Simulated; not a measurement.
# PbAu6O8, PBE: a self-consistent calculation at fixed positions

Program: an electronic-structure code (development build), plane waves with its own PAW datasets. The cell is a known structure type with other elements put in, at an estimated volume. It was generated, and needn't be a real material.

## Input

Lengths are in Å, energies in eV and positions fractional. Keys for the starting density, mixing and convergence are left out.

```yaml
crystal:
  lattice:
    - [0.0, 4.526437, 4.526437]
    - [4.526437, 0.0, 4.526437]
    - [4.526437, 4.526437, 0.0]
  atoms:
    - { symbol: Pb, position: [0.0, 0.0, 0.0] }
    - { symbol: Au, position: [0.5, 0.0, 0.0] }
    - { symbol: Au, position: [0.5, 0.0, 0.5] }
    - { symbol: Au, position: [0.0, 0.5, 0.5] }
    - { symbol: Au, position: [0.0, 0.5, 0.0] }
    - { symbol: Au, position: [0.5, 0.5, 0.0] }
    - { symbol: Au, position: [0.0, 0.0, 0.5] }
    - { symbol: O, position: [0.25, 0.25, 0.25] }
    - { symbol: O, position: [0.75, 0.75, 0.75] }
    - { symbol: O, position: [0.748, 0.252, 0.252] }
    - { symbol: O, position: [0.252, 0.748, 0.252] }
    - { symbol: O, position: [0.252, 0.748, 0.748] }
    - { symbol: O, position: [0.748, 0.252, 0.748] }
    - { symbol: O, position: [0.252, 0.252, 0.748] }
    - { symbol: O, position: [0.748, 0.748, 0.252] }
kpoints:
  mp_grid: { grid: [4, 4, 4], shift: [0.0, 0.0, 0.0] }
magnetization:
  spin_polarized: false
scf:
  occupations: { method: fermi_dirac }
  lower_state_search: "off"
hamiltonian:
  pseudopotentials: { kind: paw }
  xc: pbe
basis:
  ecutwfc: 420
```

## Result

- Free energy: -95316.9927 eV per cell, -6354.4662 eV per atom (its zero depends on the PAW datasets)
- Energy extrapolated to zero smearing: -95316.9103 eV per cell
- Valence electrons: 176
- k-points at the start of the run: 8
- Spin: not polarised

Electrons near each atom are the smooth valence density's integral over a sphere (radii in Å: Pb 1.40, Au 1.40, O 0.95). The spheres may overlap, only waves up to 11 Å⁻¹ are summed, and the values aren't ionic charges.

| Atom | Electrons |
|---|---|
| Pb 1 | 12.13 |
| Au 2 | 17.86 |
| Au 3 | 17.86 |
| Au 4 | 17.86 |
| Au 5 | 17.86 |
| Au 6 | 17.86 |
| Au 7 | 17.86 |
| O 8 | 5.57 |
| O 9 | 5.57 |
| O 10 | 5.55 |
| O 11 | 5.55 |
| O 12 | 5.55 |
| O 13 | 5.55 |
| O 14 | 5.55 |
| O 15 | 5.55 |

Long-wave Fourier components of the smooth valence density, as its integral over the cell times exp(-iG·r), in electrons:

| h k l | d, Å | Re | Im |
|---|---|---|---|
| 0 0 1 | 5.227 | 10.4 | 0.00 |
| 0 1 0 | 5.227 | 10.4 | 0.00 |
| 1 0 0 | 5.227 | 10.4 | 0.00 |
| 1 1 1 | 5.227 | 10.4 | 0.00 |
| 0 1 1 | 4.526 | -19.9 | 0.00 |
| 1 0 1 | 4.526 | -19.9 | 0.00 |
| 1 1 0 | 4.526 | -19.9 | 0.00 |
| 0 1 -1 | 3.201 | -16.7 | 0.00 |
| 1 0 -1 | 3.201 | -16.7 | 0.00 |
| 1 1 2 | 3.201 | -16.7 | 0.00 |
| 1 2 1 | 3.201 | -16.7 | 0.00 |
| 1 -1 0 | 3.201 | -16.7 | 0.00 |
| 2 1 1 | 3.201 | -16.7 | 0.00 |
| 0 1 2 | 2.729 | 6.77 | 0.00 |

This state isn't known to be the ground state.
